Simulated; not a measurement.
# W2Fe2O8, PBE +U: a self-consistent calculation at fixed positions

Program: an electronic-structure code (development build), plane waves with its own PAW datasets. The cell matches entry 9000224 of the Crystallography Open Database, at 1.011 times its volume per atom.

## Input

Lengths are in Å, energies in eV and positions fractional. Keys for the starting density, mixing and convergence are left out.

```yaml
crystal:
  lattice:
    - [4.76800087, 0.0, 0.0]
    - [0.0, 5.74167684, 0.0]
    - [-0.0148059, 0.0, 4.98881452]
  atoms:
    - { symbol: W, position: [0.0, 0.1808, 0.25], spin: 1.0 }
    - { symbol: W, position: [0.0, 0.8192, 0.75], spin: -1.0 }
    - { symbol: Fe, position: [0.5, 0.3215, 0.75], spin: 4.0 }
    - { symbol: Fe, position: [0.5, 0.6785, 0.25], spin: -4.0 }
    - { symbol: O, position: [0.2158, 0.1068, 0.5833], spin: 0.0 }
    - { symbol: O, position: [0.7842, 0.1068, 0.9167], spin: 0.0 }
    - { symbol: O, position: [0.7842, 0.8932, 0.4167], spin: 0.0 }
    - { symbol: O, position: [0.2158, 0.8932, 0.0833], spin: 0.0 }
    - { symbol: O, position: [0.2623, 0.385, 0.0912], spin: 0.0 }
    - { symbol: O, position: [0.7377, 0.385, 0.4088], spin: 0.0 }
    - { symbol: O, position: [0.7377, 0.615, 0.9088], spin: 0.0 }
    - { symbol: O, position: [0.2623, 0.615, 0.5912], spin: 0.0 }
kpoints:
  mp_grid: { grid: [4, 3, 4], shift: [0.5, 0.0, 0.0] }
magnetization:
  spin_polarized: true
scf:
  occupations: { method: fermi_dirac, width: 0.0782 }
hamiltonian:
  pseudopotentials: { kind: paw }
  xc: pbe
  hubbard:
    projectors: atomic
    sites:
      - { species: Fe, l: d, u_eff: 1.85 }
      - { species: W, l: d, u_eff: 1.29 }
basis:
  ecutwfc: 420
```

## Result

- Free energy: -34266.4462 eV per cell, -2855.5372 eV per atom (its zero depends on the PAW datasets)
- Energy extrapolated to zero smearing: -34266.4431 eV per cell
- Valence electrons: 108
- k-points at the start of the run: 24 (the crystal's symmetry wasn't imposed)
- Spin: collinear
- Total spin moment of the cell: about 0.0 μB

Electrons near each atom are the smooth valence density's integral over a sphere (radii in Å: W 1.40, Fe 1.40, O 0.95). The spheres may overlap, only waves up to 11 Å⁻¹ are summed, and the values aren't ionic charges. The spin moments are the program's own, from other spheres that don't overlap.

| Atom | Electrons | Spin moment, μB |
|---|---|---|
| W 1 | 12.95 | 0.01 |
| W 2 | 12.95 | -0.01 |
| Fe 3 | 15.52 | 3.29 |
| Fe 4 | 15.52 | -3.29 |
| O 5 | 5.74 | 0.02 |
| O 6 | 5.75 | 0.02 |
| O 7 | 5.75 | -0.02 |
| O 8 | 5.74 | -0.02 |
| O 9 | 5.71 | 0.00 |
| O 10 | 5.70 | 0.01 |
| O 11 | 5.70 | -0.01 |
| O 12 | 5.71 | 0.00 |

Long-wave Fourier components of the smooth valence density, as the integral over the cell of the density times exp(-iG·r), in electrons:

| h k l | d, Å | Re | Im |
|---|---|---|---|
| 0 1 0 | 5.742 | -2.18 | 0.00 |
| 1 0 0 | 4.768 | -3.73 | -0.01 |
| 0 1 1 | 3.766 | 5.71 | 0.00 |
| 0 1 -1 | 3.766 | -5.71 | 0.00 |
| 1 1 0 | 3.668 | 22.4 | -0.06 |
| 1 -1 0 | 3.668 | 22.4 | -0.06 |
| 1 1 -1 | 2.958 | 30.6 | 0.03 |
| 1 -1 -1 | 2.958 | -30.6 | -0.03 |
| 1 1 1 | 2.952 | -31.6 | -0.03 |
| 1 -1 1 | 2.952 | 31.6 | 0.03 |
| 0 2 0 | 2.871 | -16.5 | 0.00 |
| 0 0 2 | 2.494 | -17.2 | 0.01 |
| 0 2 1 | 2.488 | -8.57 | 0.00 |
| 0 2 -1 | 2.488 | 8.57 | 0.00 |

This state isn't known to be the ground state.
